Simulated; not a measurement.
# Ta6Zn2C4, PBE +U: a self-consistent calculation at fixed positions

Program: an electronic-structure code (development build), plane waves with its own PAW datasets. The cell is a known structure type with other elements put in, at an estimated volume. It was generated, and needn't be a real material.

## Input

Lengths are in Å, energies in eV and positions fractional. Keys for the starting density, mixing and convergence are left out.

```yaml
crystal:
  lattice:
    - [3.060008, 0.0, 0.0]
    - [-1.530004, 2.65005, 0.0]
    - [0.0, 0.0, 18.949865]
  atoms:
    - { symbol: Ta, position: [0.6667, 0.3333, 0.63423] }
    - { symbol: Ta, position: [0.3334, 0.6667, 0.13423] }
    - { symbol: Ta, position: [0.6667, 0.3333, 0.86577] }
    - { symbol: Ta, position: [0.3333, 0.6666, 0.36577] }
    - { symbol: Ta, position: [0.0, 0.0, 0.5] }
    - { symbol: Ta, position: [0.0, 0.0, 0.0] }
    - { symbol: Zn, position: [0.0, 0.0, 0.75] }
    - { symbol: Zn, position: [0.0, 0.0, 0.25] }
    - { symbol: C, position: [0.3333, 0.6667, 0.5675] }
    - { symbol: C, position: [0.6666, 0.3333, 0.0675] }
    - { symbol: C, position: [0.3333, 0.6667, 0.9325] }
    - { symbol: C, position: [0.6667, 0.3334, 0.4325] }
kpoints:
  mp_grid: { grid: [7, 7, 1], shift: [0.0, 0.0, 0.5] }
magnetization:
  spin_polarized: false
scf:
  occupations: { method: fermi_dirac }
  lower_state_search: "off"
hamiltonian:
  pseudopotentials: { kind: paw }
  xc: pbe
  hubbard:
    projectors: all-electron-ortho-atomic
    sites: [{ species: Zn, l: d, u_eff: 8.03 }]
basis:
  ecutwfc: 420
```

## Result

- Free energy: -67240.1328 eV per cell, -5603.3444 eV per atom (its zero depends on the PAW datasets)
- Energy extrapolated to zero smearing: -67240.0261 eV per cell
- Valence electrons: 118
- k-points at the start of the run: 16
- Spin: not polarised

Electrons near each atom are the smooth valence density's integral over a sphere (radii in Å: Ta 1.40, Zn 1.40, C 1.06). The spheres may overlap, only waves up to 11 Å⁻¹ are summed, and the values aren't ionic charges.

| Atom | Electrons |
|---|---|
| Ta 1 | 11.44 |
| Ta 2 | 11.44 |
| Ta 3 | 11.44 |
| Ta 4 | 11.44 |
| Ta 5 | 11.84 |
| Ta 6 | 11.84 |
| Zn 7 | 11.48 |
| Zn 8 | 11.48 |
| C 9 | 4.20 |
| C 10 | 4.20 |
| C 11 | 4.20 |
| C 12 | 4.20 |

Eigenvalues of the Hubbard occupation matrices (for one spin):

- Zn 7 3d: 0.99 0.99 1.00 1.00 1.00
- Zn 8 3d: 0.99 0.99 1.00 1.00 1.00

Long-wave Fourier components of the smooth valence density, as its integral over the cell times exp(-iG·r), in electrons:

| h k l | d, Å | Re | Im |
|---|---|---|---|
| 0 0 2 | 9.475 | 5.44 | 0.00 |
| 0 0 4 | 4.737 | 0.52 | 0.00 |
| 0 0 6 | 3.158 | -2.39 | 0.00 |
| 0 1 0 | 2.650 | 11.7 | 0.00 |
| 1 0 0 | 2.650 | 11.7 | 0.00 |
| 1 -1 0 | 2.650 | 11.7 | 0.00 |
| 0 1 1 | 2.624 | 11.2 | 0.00 |
| 0 1 -1 | 2.624 | -11.2 | 0.00 |
| 1 0 1 | 2.624 | -11.2 | 0.00 |
| 1 0 -1 | 2.624 | 11.2 | 0.00 |
| 1 -1 1 | 2.624 | 11.2 | -0.01 |
| 1 -1 -1 | 2.624 | -11.2 | 0.01 |
| 0 1 2 | 2.552 | -6.18 | 0.00 |
| 0 1 -2 | 2.552 | -6.18 | 0.00 |

This state isn't known to be the ground state.
